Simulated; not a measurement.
# F6KSb2Mo, a composed functional: a self-consistent calculation at fixed positions

Program: an electronic-structure code (development build), plane waves with its own PAW datasets. The cell is a known structure type with other elements put in, at an estimated volume. It was generated, and needn't be a real material.

## Input

Lengths are in Å, energies in eV and positions fractional. Keys for the starting density, mixing and convergence are left out.

```yaml
crystal:
  lattice:
    - [0.0, 4.489311, 4.489311]
    - [4.489311, 0.0, 4.489311]
    - [4.489311, 4.489311, 0.0]
  atoms:
    - { symbol: F, position: [0.773, 0.227, 0.227] }
    - { symbol: F, position: [0.227, 0.773, 0.227] }
    - { symbol: F, position: [0.227, 0.773, 0.773] }
    - { symbol: F, position: [0.773, 0.227, 0.773] }
    - { symbol: F, position: [0.227, 0.227, 0.773] }
    - { symbol: F, position: [0.773, 0.773, 0.227] }
    - { symbol: K, position: [0.5, 0.5, 0.5] }
    - { symbol: Sb, position: [0.25, 0.25, 0.25] }
    - { symbol: Sb, position: [0.75, 0.75, 0.75] }
    - { symbol: Mo, position: [0.0, 0.0, 0.0] }
kpoints:
  mp_grid: { grid: [2, 2, 2], shift: [0, 0, 0] }
magnetization:
  spin_polarized: false
scf:
  occupations: { method: fermi_dirac, width: 0.0584 }
hamiltonian:
  pseudopotentials: { kind: paw }
  xc: { exchange: pbesol, correlation: pbesol, exx: { coeff: 0.304 } }
basis:
  ecutwfc: 420
```

## Result

The hybrid ran on the mesh above. Its free energy and density were then corrected to a 4×4×4 mesh, by adding the change that a PBEsol run showed between the two meshes.

- Free energy: -24134.5905 eV per cell, -2413.4591 eV per atom (its zero depends on the PAW datasets)
- Valence electrons: 95
- k-points at the start of the run: 3
- Spin: not polarised

Electrons near each atom are the smooth valence density's integral over a sphere (radii in Å: F 0.96, K 1.40, Sb 1.40, Mo 1.40). The spheres may overlap, only waves up to 11 Å⁻¹ are summed, and the values aren't ionic charges.

| Atom | Electrons |
|---|---|
| F 1 | 6.70 |
| F 2 | 6.70 |
| F 3 | 6.70 |
| F 4 | 6.70 |
| F 5 | 6.70 |
| F 6 | 6.70 |
| K 7 | 7.94 |
| Sb 8 | 12.65 |
| Sb 9 | 12.65 |
| Mo 10 | 12.60 |

Long-wave Fourier components of the smooth valence density, as its integral over the cell times exp(-iG·r), in electrons:

| h k l | d, Å | Re | Im |
|---|---|---|---|
| 0 0 1 | 5.184 | 9.30 | 0.00 |
| 0 1 0 | 5.184 | 9.30 | 0.00 |
| 1 0 0 | 5.184 | 9.30 | 0.00 |
| 1 1 1 | 5.184 | 9.30 | 0.00 |
| 0 1 1 | 4.489 | 7.32 | 0.00 |
| 1 0 1 | 4.489 | 7.32 | 0.00 |
| 1 1 0 | 4.489 | 7.32 | 0.00 |
| 0 1 -1 | 3.174 | 21.1 | 0.00 |
| 1 0 -1 | 3.174 | 21.1 | 0.00 |
| 1 1 2 | 3.174 | 21.1 | 0.00 |
| 1 2 1 | 3.174 | 21.1 | 0.00 |
| 1 -1 0 | 3.174 | 21.1 | 0.00 |
| 2 1 1 | 3.174 | 21.1 | 0.00 |
| 0 1 2 | 2.707 | 0.80 | 0.00 |

This state isn't known to be the ground state.
